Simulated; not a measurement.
# Ag4Ta4Si8, r2SCAN: a self-consistent calculation at fixed positions

Program: an electronic-structure code (development build), plane waves with its own PAW datasets. The cell is a known structure type with other elements put in, at an estimated volume. It was generated, and needn't be a real material.

## Input

Lengths are in Å, energies in eV and positions fractional. Keys for the starting density, mixing and convergence are left out.

```yaml
crystal:
  lattice:
    - [7.291336, 0.0, 0.0]
    - [0.0, 3.74645, 0.0]
    - [0.0, 0.0, 9.862192]
  atoms:
    - { symbol: Ag, position: [0.008, 0.25, 0.618] }
    - { symbol: Ag, position: [0.492, 0.75, 0.118] }
    - { symbol: Ag, position: [0.508, 0.25, 0.882] }
    - { symbol: Ag, position: [0.992, 0.75, 0.382] }
    - { symbol: Ta, position: [0.135, 0.25, 0.13] }
    - { symbol: Ta, position: [0.365, 0.75, 0.63] }
    - { symbol: Ta, position: [0.635, 0.25, 0.37] }
    - { symbol: Ta, position: [0.865, 0.75, 0.87] }
    - { symbol: Si, position: [0.175, 0.25, 0.84] }
    - { symbol: Si, position: [0.325, 0.75, 0.34] }
    - { symbol: Si, position: [0.675, 0.25, 0.66] }
    - { symbol: Si, position: [0.825, 0.75, 0.16] }
    - { symbol: Si, position: [0.242, 0.25, 0.404] }
    - { symbol: Si, position: [0.258, 0.75, 0.904] }
    - { symbol: Si, position: [0.742, 0.25, 0.096] }
    - { symbol: Si, position: [0.758, 0.75, 0.596] }
kpoints:
  mp_grid: { grid: [3, 5, 2], shift: [0.0, 0.5, 0.0] }
magnetization:
  spin_polarized: false
scf:
  occupations: { method: fermi_dirac }
  lower_state_search: "off"
hamiltonian:
  pseudopotentials: { kind: paw }
  xc: r2scan
basis:
  ecutwfc: 500
```

## Result

- Free energy: -75292.5063 eV per cell, -4705.7816 eV per atom (its zero depends on the PAW datasets)
- Energy extrapolated to zero smearing: -75292.3447 eV per cell
- Valence electrons: 160
- k-points at the start of the run: 12
- Spin: not polarised

Electrons near each atom are the smooth valence density's integral over a sphere (radii in Å: Ag 1.40, Ta 1.40, Si 1.40). The spheres may overlap, only waves up to 11 Å⁻¹ are summed, and the values aren't ionic charges.

| Atom | Electrons |
|---|---|
| Ag 1 | 18.31 |
| Ag 2 | 18.31 |
| Ag 3 | 18.31 |
| Ag 4 | 18.31 |
| Ta 5 | 10.90 |
| Ta 6 | 10.90 |
| Ta 7 | 10.90 |
| Ta 8 | 10.90 |
| Si 9 | 4.09 |
| Si 10 | 4.09 |
| Si 11 | 4.09 |
| Si 12 | 4.09 |
| Si 13 | 4.05 |
| Si 14 | 4.05 |
| Si 15 | 4.05 |
| Si 16 | 4.05 |

Long-wave Fourier components of the smooth valence density, as its integral over the cell times exp(-iG·r), in electrons:

| h k l | d, Å | Re | Im |
|---|---|---|---|
| 1 0 1 | 5.863 | -28.1 | 0.00 |
| 1 0 -1 | 5.863 | -28.1 | 0.00 |
| 0 0 2 | 4.931 | 2.44 | 0.00 |
| 1 0 2 | 4.085 | -14.9 | 0.00 |
| 1 0 -2 | 4.085 | 14.9 | 0.00 |
| 2 0 0 | 3.646 | 42.0 | 0.00 |
| 0 1 1 | 3.502 | 17.0 | 0.00 |
| 0 1 -1 | 3.502 | -17.0 | 0.00 |
| 2 0 1 | 3.420 | -14.0 | 0.00 |
| 2 0 -1 | 3.420 | 14.0 | 0.00 |
| 1 1 1 | 3.157 | -10.5 | 0.00 |
| 1 1 -1 | 3.157 | -10.5 | 0.00 |
| 1 -1 1 | 3.157 | 10.5 | 0.00 |
| 1 -1 -1 | 3.157 | 10.5 | 0.00 |

This state isn't known to be the ground state.
